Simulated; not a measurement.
# Cl10Li2Tm4, PBE: a self-consistent calculation at fixed positions

Program: an electronic-structure code (development build), plane waves with its own PAW datasets. The cell is strained, with displaced atoms. It was generated, and needn't be a real material.

## Input

Lengths are in Å, energies in eV and positions fractional. Keys for the starting density, mixing and convergence are left out.

```yaml
crystal:
  lattice:
    - [-0.006891, 6.572104, 0.00284]
    - [7.773457, -3.294148, 0.006124]
    - [0.694579, -0.003838, -7.2244]
  atoms:
    - { symbol: Cl, position: [0.291956, 0.445701, 0.693371] }
    - { symbol: Cl, position: [0.851255, 0.549619, 0.820115] }
    - { symbol: Cl, position: [0.686863, 0.550549, 0.310816] }
    - { symbol: Cl, position: [0.142657, 0.433699, 0.18124] }
    - { symbol: Cl, position: [0.525069, 0.801573, 0.920632] }
    - { symbol: Cl, position: [0.714978, 0.179618, 0.570921] }
    - { symbol: Cl, position: [0.475317, 0.183287, 0.076893] }
    - { symbol: Cl, position: [0.28802, 0.8179, 0.424534] }
    - { symbol: Cl, position: [0.070724, 0.988113, 0.761296] }
    - { symbol: Cl, position: [0.919907, 0.988734, 0.252659] }
    - { symbol: Li, position: [0.508526, 0.509457, 0.005899] }
    - { symbol: Li, position: [0.994874, 0.500035, 0.485338] }
    - { symbol: Tm, position: [0.687161, 0.798217, 0.577807] }
    - { symbol: Tm, position: [0.868328, 0.200804, 0.926843] }
    - { symbol: Tm, position: [0.332218, 0.199466, 0.449027] }
    - { symbol: Tm, position: [0.142866, 0.804809, 0.068888] }
kpoints:
  mp_grid: { grid: [3, 3, 3], shift: [0.0, 0.0, 0.5] }
magnetization:
  spin_polarized: false
scf:
  occupations: { method: fermi_dirac }
  lower_state_search: "off"
hamiltonian:
  pseudopotentials: { kind: paw }
  xc: pbe
basis:
  ecutwfc: 420
```

## Result

- Free energy: -62884.1066 eV per cell, -3930.2567 eV per atom (its zero depends on the PAW datasets)
- Energy extrapolated to zero smearing: -62883.3917 eV per cell
- Valence electrons: 168
- k-points at the start of the run: 14
- Spin: not polarised

Electrons near each atom are the smooth valence density's integral over a sphere (radii in Å: Cl 1.28, Li 1.40, Tm 1.40). The spheres may overlap, only waves up to 11 Å⁻¹ are summed, and the values aren't ionic charges.

| Atom | Electrons |
|---|---|
| Cl 1 | 6.24 |
| Cl 2 | 6.24 |
| Cl 3 | 6.25 |
| Cl 4 | 6.24 |
| Cl 5 | 6.28 |
| Cl 6 | 6.27 |
| Cl 7 | 6.26 |
| Cl 8 | 6.25 |
| Cl 9 | 6.28 |
| Cl 10 | 6.26 |
| Li 11 | 2.71 |
| Li 12 | 2.57 |
| Tm 13 | 20.84 |
| Tm 14 | 20.83 |
| Tm 15 | 20.82 |
| Tm 16 | 20.84 |

Long-wave Fourier components of the smooth valence density, as its integral over the cell times exp(-iG·r), in electrons:

| h k l | d, Å | Re | Im |
|---|---|---|---|
| 0 1 0 | 7.735 | 20.1 | 0.43 |
| 0 0 1 | 7.225 | 0.38 | 3.35 |
| 1 -1 0 | 6.053 | 8.69 | -1.31 |
| 1 0 0 | 6.045 | 8.03 | 0.60 |
| 0 1 1 | 5.549 | 0.12 | 1.82 |
| 0 1 -1 | 5.047 | -1.28 | 0.73 |
| 1 -1 -1 | 4.729 | -10.3 | 0.01 |
| 1 0 1 | 4.721 | 5.71 | -0.23 |
| 1 -1 1 | 4.556 | -57.8 | 4.81 |
| 1 0 -1 | 4.556 | 54.8 | -1.65 |
| 1 -2 0 | 4.061 | -1.62 | -4.45 |
| 1 1 0 | 4.053 | 0.94 | -0.09 |
| 0 2 0 | 3.868 | -42.6 | 1.89 |
| 1 -2 -1 | 3.659 | -60.2 | -1.41 |

This state isn't known to be the ground state.
